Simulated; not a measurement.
# EuCo2Al9, r2SCAN: a self-consistent calculation at fixed positions

Program: an electronic-structure code (development build), plane waves with its own PAW datasets. The cell is strained, with displaced atoms. It was generated, and needn't be a real material.

## Input

Lengths are in Å, energies in eV and positions fractional. Keys for the starting density, mixing and convergence are left out.

```yaml
crystal:
  lattice:
    - [7.784872, -0.094726, 0.080586]
    - [-3.974471, 6.847294, -0.08724]
    - [0.03994, -0.026867, 3.970239]
  atoms:
    - { symbol: Eu, position: [0.000164, 0.995029, 0.002495] }
    - { symbol: Co, position: [0.327869, 0.666063, 0.004728] }
    - { symbol: Co, position: [0.665849, 0.332639, 0.01619] }
    - { symbol: Al, position: [0.499104, 0.000191, 0.011788] }
    - { symbol: Al, position: [0.507417, 0.513749, 0.002615] }
    - { symbol: Al, position: [0.997193, 0.501272, 0.97844] }
    - { symbol: Al, position: [0.208546, 0.429443, 0.509786] }
    - { symbol: Al, position: [0.789724, 0.217765, 0.486467] }
    - { symbol: Al, position: [0.586553, 0.79945, 0.500635] }
    - { symbol: Al, position: [0.796437, 0.574042, 0.513857] }
    - { symbol: Al, position: [0.21104, 0.78362, 0.522752] }
    - { symbol: Al, position: [0.426814, 0.217211, 0.511826] }
kpoints:
  mp_grid: { grid: [3, 3, 5], shift: [0.0, 0.5, 0.0] }
magnetization:
  spin_polarized: false
scf:
  occupations: { method: fermi_dirac }
  lower_state_search: standard
hamiltonian:
  pseudopotentials: { kind: paw }
  xc: r2scan
basis:
  ecutwfc: 500
```

## Result

- Free energy: -23904.0205 eV per cell, -1992.0017 eV per atom (its zero depends on the PAW datasets)
- Energy extrapolated to zero smearing: -23903.9238 eV per cell
- Valence electrons: 78
- k-points at the start of the run: 23
- Spin: not polarised

Electrons near each atom are the smooth valence density's integral over a sphere (radii in Å: Eu 1.40, Co 1.39, Al 1.40). The spheres may overlap, only waves up to 11 Å⁻¹ are summed, and the values aren't ionic charges.

| Atom | Electrons |
|---|---|
| Eu 1 | 14.65 |
| Co 2 | 17.29 |
| Co 3 | 17.29 |
| Al 4 | 2.39 |
| Al 5 | 2.33 |
| Al 6 | 2.56 |
| Al 7 | 2.18 |
| Al 8 | 2.20 |
| Al 9 | 2.13 |
| Al 10 | 2.21 |
| Al 11 | 2.21 |
| Al 12 | 2.14 |

Long-wave Fourier components of the smooth valence density, as its integral over the cell times exp(-iG·r), in electrons:

| h k l | d, Å | Re | Im |
|---|---|---|---|
| 1 -1 0 | 6.825 | -6.03 | -0.72 |
| 0 1 0 | 6.798 | -5.41 | 0.58 |
| 1 0 0 | 6.685 | -4.63 | -0.06 |
| 0 0 1 | 3.969 | 36.6 | -1.64 |
| 1 -2 0 | 3.958 | 38.8 | -0.42 |
| 2 -1 0 | 3.891 | 38.2 | 0.59 |
| 1 1 0 | 3.876 | 38.1 | 1.06 |
| 1 -1 1 | 3.468 | -3.97 | 0.15 |
| 0 1 -1 | 3.448 | -2.01 | -0.03 |
| 1 0 1 | 3.429 | -1.78 | 0.57 |
| 2 -2 0 | 3.413 | -1.65 | -0.98 |
| 0 1 1 | 3.408 | -4.04 | 0.89 |
| 0 2 0 | 3.399 | -2.34 | 0.54 |
| 1 0 -1 | 3.397 | -3.89 | -1.25 |

This state isn't known to be the ground state.
